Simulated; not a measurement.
# Sb4Se6, PBEsol: a self-consistent calculation at fixed positions

Program: an electronic-structure code (development build), plane waves with its own PAW datasets. The cell is a known structure type with other elements put in, at an estimated volume. It was generated, and needn't be a real material.

## Input

Lengths are in Å, energies in eV and positions fractional. Keys for the starting density, mixing and convergence are left out.

```yaml
crystal:
  lattice:
    - [0.0, 3.983099, 0.0]
    - [7.107234, -1.991549, 0.0]
    - [0.876727, 0.0, -9.746697]
  atoms:
    - { symbol: Sb, position: [0.61211, 0.22422, 0.55831] }
    - { symbol: Sb, position: [0.38789, 0.77578, 0.44169] }
    - { symbol: Sb, position: [0.20338, 0.40676, 0.85871] }
    - { symbol: Sb, position: [0.79662, 0.59324, 0.14129] }
    - { symbol: Se, position: [0.02929, 0.05858, 0.71286] }
    - { symbol: Se, position: [0.97071, 0.94142, 0.28714] }
    - { symbol: Se, position: [0.77848, 0.55696, 0.66021] }
    - { symbol: Se, position: [0.22152, 0.44304, 0.33979] }
    - { symbol: Se, position: [0.37395, 0.7479, 0.9647] }
    - { symbol: Se, position: [0.62605, 0.2521, 0.0353] }
kpoints:
  mp_grid: { grid: [5, 3, 2], shift: [0.0, 0.5, 0.5] }
magnetization:
  spin_polarized: false
scf:
  occupations: { method: fermi_dirac }
  lower_state_search: "off"
hamiltonian:
  pseudopotentials: { kind: paw }
  xc: pbesol
basis:
  ecutwfc: 420
```

## Result

- Free energy: -58179.9862 eV per cell, -5817.9986 eV per atom (its zero depends on the PAW datasets)
- Energy extrapolated to zero smearing: -58179.9816 eV per cell
- Valence electrons: 156
- k-points at the start of the run: 15
- Spin: not polarised

Electrons near each atom are the smooth valence density's integral over a sphere (radii in Å: Sb 1.40, Se 1.40). The spheres may overlap, only waves up to 11 Å⁻¹ are summed, and the values aren't ionic charges.

| Atom | Electrons |
|---|---|
| Sb 1 | 12.95 |
| Sb 2 | 12.95 |
| Sb 3 | 12.93 |
| Sb 4 | 12.93 |
| Se 5 | 14.89 |
| Se 6 | 14.89 |
| Se 7 | 14.93 |
| Se 8 | 14.93 |
| Se 9 | 14.90 |
| Se 10 | 14.90 |

Long-wave Fourier components of the smooth valence density, as its integral over the cell times exp(-iG·r), in electrons:

| h k l | d, Å | Re | Im |
|---|---|---|---|
| 0 0 1 | 9.747 | -2.04 | 0.00 |
| 0 1 0 | 7.079 | -18.3 | 0.00 |
| 0 1 1 | 5.988 | 5.72 | 0.00 |
| 0 1 -1 | 5.498 | -23.6 | 0.00 |
| 0 0 2 | 4.873 | 1.41 | 0.00 |
| 0 1 2 | 4.193 | -14.6 | 0.00 |
| 0 1 -2 | 3.856 | 4.35 | 0.00 |
| 1 0 0 | 3.834 | 1.54 | 0.00 |
| 1 -1 0 | 3.834 | 1.54 | 0.00 |
| 1 0 1 | 3.598 | -7.98 | 0.00 |
| 1 -1 -1 | 3.598 | -7.98 | 0.00 |
| 0 2 0 | 3.539 | 0.75 | 0.00 |
| 1 0 -1 | 3.539 | -4.69 | 0.00 |
| 1 -1 1 | 3.539 | -4.69 | 0.00 |

This state isn't known to be the ground state.
